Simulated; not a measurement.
# NdS2Rb, a composed functional: a self-consistent calculation at fixed positions

Program: an electronic-structure code (development build), plane waves with its own PAW datasets. The cell is a known structure type with other elements put in, at an estimated volume. It was generated, and needn't be a real material.

## Input

Lengths are in Å, energies in eV and positions fractional. Keys for the starting density, mixing and convergence are left out.

```yaml
crystal:
  lattice:
    - [2.087626, 3.615871, 0.0]
    - [-2.087626, 3.615871, 0.0]
    - [0.0, -2.410581, 7.686041]
  atoms:
    - { symbol: Nd, position: [0.5, 0.5, 0.5], spin: 3.0 }
    - { symbol: S, position: [0.2321, 0.2321, 0.6963] }
    - { symbol: S, position: [0.7679, 0.7679, 0.3037] }
    - { symbol: Rb, position: [0.0, 0.0, 0.0] }
kpoints:
  mp_grid: { grid: [3, 3, 1], shift: [0, 0, 0] }
magnetization:
  spin_polarized: true
scf:
  occupations: { method: fermi_dirac, width: 0.0376 }
hamiltonian:
  pseudopotentials: { kind: paw }
  xc: { preset: r2scan0, exx: 0.236 }
basis:
  ecutwfc: 500
```

## Result

The hybrid ran on the mesh above. Its free energy and density were then corrected to a 5×5×3 mesh, by adding the change that an r2SCAN run showed between the two meshes.

- Free energy: -12441.6330 eV per cell, -3110.4083 eV per atom (its zero depends on the PAW datasets)
- Valence electrons: 35
- Spin: collinear
- Total spin moment of the cell: about 3.0 μB

Electrons near each atom are the smooth valence density's integral over a sphere (radii in Å: Nd 1.40, S 1.32, Rb 1.40). The spheres may overlap, only waves up to 11 Å⁻¹ are summed, and the values aren't ionic charges. The spin moments are the program's own, from other spheres that don't overlap.

| Atom | Electrons | Spin moment, μB |
|---|---|---|
| Nd 1 | 11.35 | 3.00 |
| S 2 | 5.41 | -0.03 |
| S 3 | 5.41 | -0.03 |
| Rb 4 | 7.48 | 0.00 |

Long-wave Fourier components of the smooth valence density, as its integral over the cell times exp(-iG·r), in electrons:

| h k l | d, Å | Re | Im |
|---|---|---|---|
| 0 0 1 | 7.686 | -7.94 | 0.00 |
| 0 0 2 | 3.843 | 7.77 | 0.00 |
| 1 0 0 | 3.572 | -1.90 | 0.00 |
| 1 1 -1 | 3.572 | -1.90 | 0.00 |
| 0 1 0 | 3.572 | -1.90 | 0.00 |
| 1 0 -1 | 3.450 | 5.91 | 0.00 |
| 0 1 -1 | 3.450 | 5.91 | 0.00 |
| 1 1 0 | 3.450 | 5.91 | 0.00 |
| 1 0 1 | 3.063 | 16.0 | 0.00 |
| 1 1 -2 | 3.063 | 16.0 | 0.00 |
| 0 1 1 | 3.063 | 16.0 | 0.00 |
| 1 0 -2 | 2.845 | 0.43 | 0.00 |
| 0 1 -2 | 2.845 | 0.43 | 0.00 |
| 1 1 1 | 2.845 | 0.43 | 0.00 |

This state isn't known to be the ground state. A hybrid can settle in a wrong state on a partly filled d or f shell, so these values are doubtful.
